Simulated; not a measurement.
# As4Cu2Ho2, PBE: a self-consistent calculation at fixed positions

Program: an electronic-structure code (development build), plane waves with its own PAW datasets. The cell matches entry 1531901 of the Crystallography Open Database, at 1.026 times its volume per atom.

## Input

Lengths are in Å, energies in eV and positions fractional. Keys for the starting density, mixing and convergence are left out.

```yaml
crystal:
  lattice:
    - [3.90699, 0.0, 0.0]
    - [0.0, 3.90699, 0.0]
    - [0.0, 0.0, 9.910685]
  atoms:
    - { symbol: As, position: [0.75, 0.25, 0.0] }
    - { symbol: As, position: [0.25, 0.75, 0.0] }
    - { symbol: As, position: [0.25, 0.25, 0.66203] }
    - { symbol: As, position: [0.75, 0.75, 0.33797] }
    - { symbol: Cu, position: [0.75, 0.25, 0.5] }
    - { symbol: Cu, position: [0.25, 0.75, 0.5] }
    - { symbol: Ho, position: [0.25, 0.25, 0.23719] }
    - { symbol: Ho, position: [0.75, 0.75, 0.76281] }
kpoints:
  mp_grid: { grid: [5, 5, 2], shift: [0.0, 0.0, 0.5] }
magnetization:
  spin_polarized: false
scf:
  occupations: { method: fermi_dirac }
  lower_state_search: "off"
hamiltonian:
  pseudopotentials: { kind: paw }
  xc: pbe
basis:
  ecutwfc: 420
```

## Result

- Free energy: -55314.9028 eV per cell, -6914.3628 eV per atom (its zero depends on the PAW datasets)
- Energy extrapolated to zero smearing: -55314.2477 eV per cell
- Valence electrons: 140
- k-points at the start of the run: 6
- Spin: not polarised

Electrons near each atom are the smooth valence density's integral over a sphere (radii in Å: As 1.40, Cu 1.40, Ho 1.40). The spheres may overlap, only waves up to 11 Å⁻¹ are summed, and the values aren't ionic charges.

| Atom | Electrons |
|---|---|
| As 1 | 13.99 |
| As 2 | 13.99 |
| As 3 | 14.28 |
| As 4 | 14.28 |
| Cu 5 | 18.64 |
| Cu 6 | 18.64 |
| Ho 7 | 18.97 |
| Ho 8 | 18.97 |

Long-wave Fourier components of the smooth valence density, as its integral over the cell times exp(-iG·r), in electrons:

| h k l | d, Å | Re | Im |
|---|---|---|---|
| 0 0 1 | 9.911 | -20.1 | 0.00 |
| 0 0 2 | 4.955 | 13.7 | 0.00 |
| 0 1 1 | 3.635 | -11.2 | 0.00 |
| 0 1 -1 | 3.635 | 11.2 | 0.00 |
| 1 0 1 | 3.635 | -11.2 | 0.00 |
| 1 0 -1 | 3.635 | 11.2 | 0.00 |
| 0 0 3 | 3.304 | 5.24 | 0.00 |
| 0 1 2 | 3.068 | -22.7 | 0.00 |
| 0 1 -2 | 3.068 | 22.7 | 0.00 |
| 1 0 2 | 3.068 | -22.7 | 0.00 |
| 1 0 -2 | 3.068 | 22.7 | 0.00 |
| 1 1 0 | 2.763 | 2.47 | 0.00 |
| 1 -1 0 | 2.763 | -2.47 | 0.00 |
| 1 1 1 | 2.661 | -1.27 | 0.00 |

This state isn't known to be the ground state.
